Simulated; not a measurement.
# Zr2Fe2Cl12, PBE: a self-consistent calculation at fixed positions

Program: an electronic-structure code (development build), plane waves with its own PAW datasets. The cell is strained, with displaced atoms. It was generated, and needn't be a real material.

## Input

Lengths are in Å, energies in eV and positions fractional. Keys for the starting density, mixing and convergence are left out.

```yaml
crystal:
  lattice:
    - [3.037483, 5.403915, 0.00232]
    - [-3.168903, 5.47979, 0.053407]
    - [-0.095833, 0.060355, 11.706497]
  atoms:
    - { symbol: Zr, position: [0.657177, 0.669006, 0.753659] }
    - { symbol: Zr, position: [0.335016, 0.334702, 0.258096] }
    - { symbol: Fe, position: [0.993293, 0.023079, 0.745627] }
    - { symbol: Fe, position: [0.983884, 0.007571, 0.239592] }
    - { symbol: Cl, position: [0.343176, 0.963301, 0.629423] }
    - { symbol: Cl, position: [0.687521, 0.342602, 0.640011] }
    - { symbol: Cl, position: [0.979547, 0.691198, 0.635033] }
    - { symbol: Cl, position: [0.711503, 0.952859, 0.869858] }
    - { symbol: Cl, position: [0.98399, 0.318186, 0.871464] }
    - { symbol: Cl, position: [0.338989, 0.705214, 0.866214] }
    - { symbol: Cl, position: [0.648262, 0.04434, 0.371324] }
    - { symbol: Cl, position: [0.31052, 0.676732, 0.371605] }
    - { symbol: Cl, position: [0.026608, 0.296552, 0.376702] }
    - { symbol: Cl, position: [0.321553, 0.023459, 0.130466] }
    - { symbol: Cl, position: [0.018128, 0.673006, 0.124746] }
    - { symbol: Cl, position: [0.686815, 0.304461, 0.126384] }
kpoints:
  mp_grid: { grid: [4, 4, 2], shift: [0.5, 0.5, 0.5] }
magnetization:
  spin_polarized: false
scf:
  occupations: { method: fermi_dirac }
  lower_state_search: "off"
hamiltonian:
  pseudopotentials: { kind: paw }
  xc: pbe
basis:
  ecutwfc: 420
```

## Result

- Free energy: -30301.7413 eV per cell, -1893.8588 eV per atom (its zero depends on the PAW datasets)
- Energy extrapolated to zero smearing: -30301.6757 eV per cell
- Valence electrons: 140
- k-points at the start of the run: 16
- Spin: not polarised

Electrons near each atom are the smooth valence density's integral over a sphere (radii in Å: Zr 1.40, Fe 1.40, Cl 1.28). The spheres may overlap, only waves up to 11 Å⁻¹ are summed, and the values aren't ionic charges.

| Atom | Electrons |
|---|---|
| Zr 1 | 10.23 |
| Zr 2 | 10.02 |
| Fe 3 | 15.47 |
| Fe 4 | 15.38 |
| Cl 5 | 6.28 |
| Cl 6 | 6.30 |
| Cl 7 | 6.23 |
| Cl 8 | 6.25 |
| Cl 9 | 6.24 |
| Cl 10 | 6.31 |
| Cl 11 | 6.30 |
| Cl 12 | 6.21 |
| Cl 13 | 6.22 |
| Cl 14 | 6.20 |
| Cl 15 | 6.21 |
| Cl 16 | 6.25 |

Long-wave Fourier components of the smooth valence density, as its integral over the cell times exp(-iG·r), in electrons:

| h k l | d, Å | Re | Im |
|---|---|---|---|
| 0 0 1 | 11.705 | 0.64 | 1.04 |
| 0 0 2 | 5.852 | -51.8 | -1.22 |
| 0 1 0 | 5.447 | 23.2 | -1.85 |
| 1 1 0 | 5.440 | 22.6 | -2.70 |
| 1 0 0 | 5.335 | 21.1 | 2.13 |
| 0 1 1 | 4.975 | -17.4 | 0.40 |
| 1 1 1 | 4.952 | 21.1 | -0.02 |
| 1 1 -1 | 4.915 | -20.5 | -0.86 |
| 0 1 -1 | 4.902 | 19.3 | 1.61 |
| 1 0 -1 | 4.871 | 19.1 | 1.61 |
| 1 0 1 | 4.838 | -15.3 | 2.13 |
| 0 1 2 | 4.026 | -17.3 | 0.09 |
| 1 1 2 | 4.005 | -18.9 | -1.69 |
| 1 1 -2 | 3.965 | -19.7 | 3.22 |

This state isn't known to be the ground state.
